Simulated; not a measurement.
# NiTiSb, PBEsol +U: a self-consistent calculation at fixed positions

Program: an electronic-structure code (development build), plane waves with its own PAW datasets. The cell is strained, with displaced atoms. It was generated, and needn't be a real material.

## Input

Lengths are in Å, energies in eV and positions fractional. Keys for the starting density, mixing and convergence are left out.

```yaml
crystal:
  lattice:
    - [0.010037, 2.872067, 2.855578]
    - [2.890501, -0.011759, 2.877375]
    - [2.89949, 2.902852, -0.020748]
  atoms:
    - { symbol: Ni, position: [0.026115, 0.065849, 0.941762], spin: 2.0 }
    - { symbol: Ti, position: [0.332263, 0.240549, 0.229724], spin: -1.0 }
    - { symbol: Sb, position: [0.778456, 0.773942, 0.646139] }
kpoints:
  mp_grid: { grid: [5, 5, 5], shift: [0.5, 0.5, 0.5] }
magnetization:
  spin_polarized: true
scf:
  occupations: { method: fermi_dirac, width: 0.0165 }
hamiltonian:
  pseudopotentials: { kind: paw }
  xc: pbesol
  hubbard:
    projectors: all-electron-ortho-atomic
    sites:
      - { species: Ni, l: d, u: 3.23, j: 0.68 }
      - { species: Ti, l: d, u: 2.82, j: 0.48 }
basis:
  ecutwfc: 420
```

## Result

- Free energy: -14684.0988 eV per cell, -4894.6996 eV per atom (its zero depends on the PAW datasets)
- Energy extrapolated to zero smearing: -14684.0987 eV per cell
- Valence electrons: 45
- k-points at the start of the run: 63
- Spin: collinear
- Total spin moment of the cell: about -1.0 μB

Electrons near each atom are the smooth valence density's integral over a sphere (radii in Å: Ni 1.38, Ti 1.40, Sb 1.40). The spheres may overlap, only waves up to 11 Å⁻¹ are summed, and the values aren't ionic charges. The spin moments are the program's own, from other spheres that don't overlap.

| Atom | Electrons | Spin moment, μB |
|---|---|---|
| Ni 1 | 18.42 | -0.02 |
| Ti 2 | 11.20 | -0.71 |
| Sb 3 | 13.60 | 0.02 |

Long-wave Fourier components of the smooth valence density, as its integral over the cell times exp(-iG·r), in electrons:

| h k l | d, Å | Re | Im |
|---|---|---|---|
| 0 0 1 | 3.357 | 8.53 | 4.98 |
| 0 1 0 | 3.343 | 15.1 | -4.11 |
| 1 1 1 | 3.325 | 19.7 | -4.72 |
| 1 0 0 | 3.309 | 11.9 | 0.31 |
| 1 0 1 | 2.893 | -1.02 | 1.51 |
| 0 1 1 | 2.890 | -1.06 | -6.13 |
| 1 1 0 | 2.877 | -3.20 | -1.46 |
| 0 1 -1 | 2.055 | 16.7 | -12.2 |
| 1 1 2 | 2.051 | 18.8 | 5.60 |
| 1 2 1 | 2.039 | 19.3 | -6.54 |
| 1 0 -1 | 2.038 | 17.2 | -12.8 |
| 1 -1 0 | 2.038 | 20.4 | -0.20 |
| 2 1 1 | 2.025 | 18.9 | -6.70 |
| 1 0 2 | 1.754 | 13.2 | 6.82 |

This state isn't known to be the ground state.
